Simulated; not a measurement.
# Te4P8, a composed functional: a self-consistent calculation at fixed positions

Program: an electronic-structure code (development build), plane waves with its own PAW datasets. The cell is a known structure type with other elements put in, then strained and with its atoms displaced. It was generated, and needn't be a real material.

## Input

Lengths are in Å, energies in eV and positions fractional. Keys for the starting density, mixing and convergence are left out.

```yaml
crystal:
  lattice:
    - [6.330428, 0.144171, 0.020677]
    - [0.144171, 6.281214, -0.034365]
    - [0.020677, -0.034365, 6.344641]
  atoms:
    - { symbol: Te, position: [0.977715, 0.000345, 0.005338] }
    - { symbol: Te, position: [0.497193, 0.990308, 0.472788] }
    - { symbol: Te, position: [0.50026, 0.50369, 0.992479] }
    - { symbol: Te, position: [0.00034, 0.510855, 0.488603] }
    - { symbol: P, position: [0.392199, 0.384343, 0.39477] }
    - { symbol: P, position: [0.106677, 0.599555, 0.876847] }
    - { symbol: P, position: [0.895075, 0.104044, 0.592043] }
    - { symbol: P, position: [0.621352, 0.883734, 0.10298] }
    - { symbol: P, position: [0.609136, 0.593345, 0.614247] }
    - { symbol: P, position: [0.895716, 0.405735, 0.113146] }
    - { symbol: P, position: [0.093956, 0.889752, 0.392721] }
    - { symbol: P, position: [0.386047, 0.102311, 0.899417] }
kpoints:
  mp_grid: { grid: [3, 3, 3], shift: [0.0, 0.0, 0.0] }
magnetization:
  spin_polarized: false
scf:
  occupations: { method: fermi_dirac }
  lower_state_search: "off"
hamiltonian:
  pseudopotentials: { kind: paw }
  xc: { exchange: r2scan, correlation: pbe }
basis:
  ecutwfc: 500
```

## Result

- Free energy: -34043.7906 eV per cell, -2836.9825 eV per atom (its zero depends on the PAW datasets)
- Energy extrapolated to zero smearing: -34043.7415 eV per cell
- Valence electrons: 104
- k-points at the start of the run: 14
- Spin: not polarised

Electrons near each atom are the smooth valence density's integral over a sphere (radii in Å: Te 1.40, P 1.39). The spheres may overlap, only waves up to 11 Å⁻¹ are summed, and the values aren't ionic charges.

| Atom | Electrons |
|---|---|
| Te 1 | 14.07 |
| Te 2 | 14.05 |
| Te 3 | 14.07 |
| Te 4 | 14.13 |
| P 5 | 4.51 |
| P 6 | 4.51 |
| P 7 | 4.56 |
| P 8 | 4.67 |
| P 9 | 4.54 |
| P 10 | 4.55 |
| P 11 | 4.68 |
| P 12 | 4.40 |

Long-wave Fourier components of the smooth valence density, as its integral over the cell times exp(-iG·r), in electrons:

| h k l | d, Å | Re | Im |
|---|---|---|---|
| 0 0 1 | 6.344 | -0.11 | -3.10 |
| 1 0 0 | 6.325 | 0.51 | 1.99 |
| 0 1 0 | 6.276 | -0.42 | 2.08 |
| 1 1 0 | 4.561 | -0.48 | 1.62 |
| 1 0 1 | 4.495 | -0.17 | 1.74 |
| 0 1 -1 | 4.487 | 0.11 | 1.76 |
| 1 0 -1 | 4.464 | -1.18 | 1.92 |
| 0 1 1 | 4.437 | 0.07 | -3.31 |
| 1 -1 0 | 4.357 | 0.68 | 1.23 |
| 1 1 -1 | 3.709 | 32.9 | -2.08 |
| 1 1 1 | 3.698 | 33.2 | 3.66 |
| 1 -1 1 | 3.612 | 33.7 | 4.43 |
| 1 -1 -1 | 3.571 | 33.3 | -0.35 |
| 0 0 2 | 3.172 | 41.6 | 4.91 |

This state isn't known to be the ground state.
